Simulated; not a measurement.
# Ni2F4Ba2, r2SCAN +U: a self-consistent calculation at fixed positions

Program: an electronic-structure code (development build), plane waves with its own PAW datasets. The cell is a known structure type with other elements put in, at an estimated volume. It was generated, and needn't be a real material.

## Input

Lengths are in Å, energies in eV and positions fractional. Keys for the starting density, mixing and convergence are left out.

```yaml
crystal:
  lattice:
    - [2.918721, 4.68625354, 0.0]
    - [2.918721, -4.68625354, 0.0]
    - [0.0, 0.0, -4.81869041]
  atoms:
    - { symbol: Ni, position: [0.0, 0.0, 0.0] }
    - { symbol: Ni, position: [0.0, 0.0, 0.5] }
    - { symbol: F, position: [0.333, 0.167, 0.75] }
    - { symbol: F, position: [0.667, 0.833, 0.25] }
    - { symbol: F, position: [0.167, 0.333, 0.25] }
    - { symbol: F, position: [0.833, 0.667, 0.75] }
    - { symbol: Ba, position: [0.344, 0.656, 0.75] }
    - { symbol: Ba, position: [0.656, 0.344, 0.25] }
kpoints:
  mp_grid: { grid: [4, 4, 4], shift: [0.5, 0.5, 0.5] }
magnetization:
  spin_polarized: true
scf:
  occupations: { method: fermi_dirac }
hamiltonian:
  pseudopotentials: { kind: paw }
  xc: r2scan
  hubbard:
    projectors: all-electron-ortho-atomic
    sites: [{ species: Ni, l: d, u_eff: 1.7 }]
basis:
  ecutwfc: 500
```

## Result

- Free energy: -26863.1283 eV per cell, -3357.8910 eV per atom (its zero depends on the PAW datasets)
- Energy extrapolated to zero smearing: -26863.0935 eV per cell
- Valence electrons: 84
- k-points at the start of the run: 12
- Spin: collinear
- Total spin moment of the cell: about 3.6 μB

Electrons near each atom are the smooth valence density's integral over a sphere (radii in Å: Ni 1.38, F 0.96, Ba 1.40). The spheres may overlap, only waves up to 11 Å⁻¹ are summed, and the values aren't ionic charges. The spin moments are the program's own, from other spheres that don't overlap.

| Atom | Electrons | Spin moment, μB |
|---|---|---|
| Ni 1 | 17.71 | 1.19 |
| Ni 2 | 17.71 | 1.19 |
| F 3 | 6.76 | 0.08 |
| F 4 | 6.76 | 0.08 |
| F 5 | 6.76 | 0.08 |
| F 6 | 6.76 | 0.08 |
| Ba 7 | 7.34 | 0.05 |
| Ba 8 | 7.34 | 0.05 |

Long-wave Fourier components of the smooth valence density, as its integral over the cell times exp(-iG·r), in electrons:

| h k l | d, Å | Re | Im |
|---|---|---|---|
| 0 1 0 | 4.955 | 25.1 | 0.00 |
| 1 0 0 | 4.955 | 25.1 | 0.00 |
| 1 -1 0 | 4.686 | 39.7 | 0.00 |
| 0 1 1 | 3.454 | -6.83 | 0.00 |
| 0 1 -1 | 3.454 | 6.83 | 0.00 |
| 1 0 1 | 3.454 | 6.83 | 0.00 |
| 1 0 -1 | 3.454 | -6.83 | 0.00 |
| 1 -1 1 | 3.360 | 11.9 | 0.00 |
| 1 -1 -1 | 3.360 | -11.9 | 0.00 |
| 1 1 0 | 2.919 | 12.0 | 0.00 |
| 1 -2 0 | 2.755 | 31.4 | 0.00 |
| 2 -1 0 | 2.755 | 31.4 | 0.00 |
| 0 2 0 | 2.478 | 13.1 | 0.00 |
| 2 0 0 | 2.478 | 13.1 | 0.00 |

This state isn't known to be the ground state.
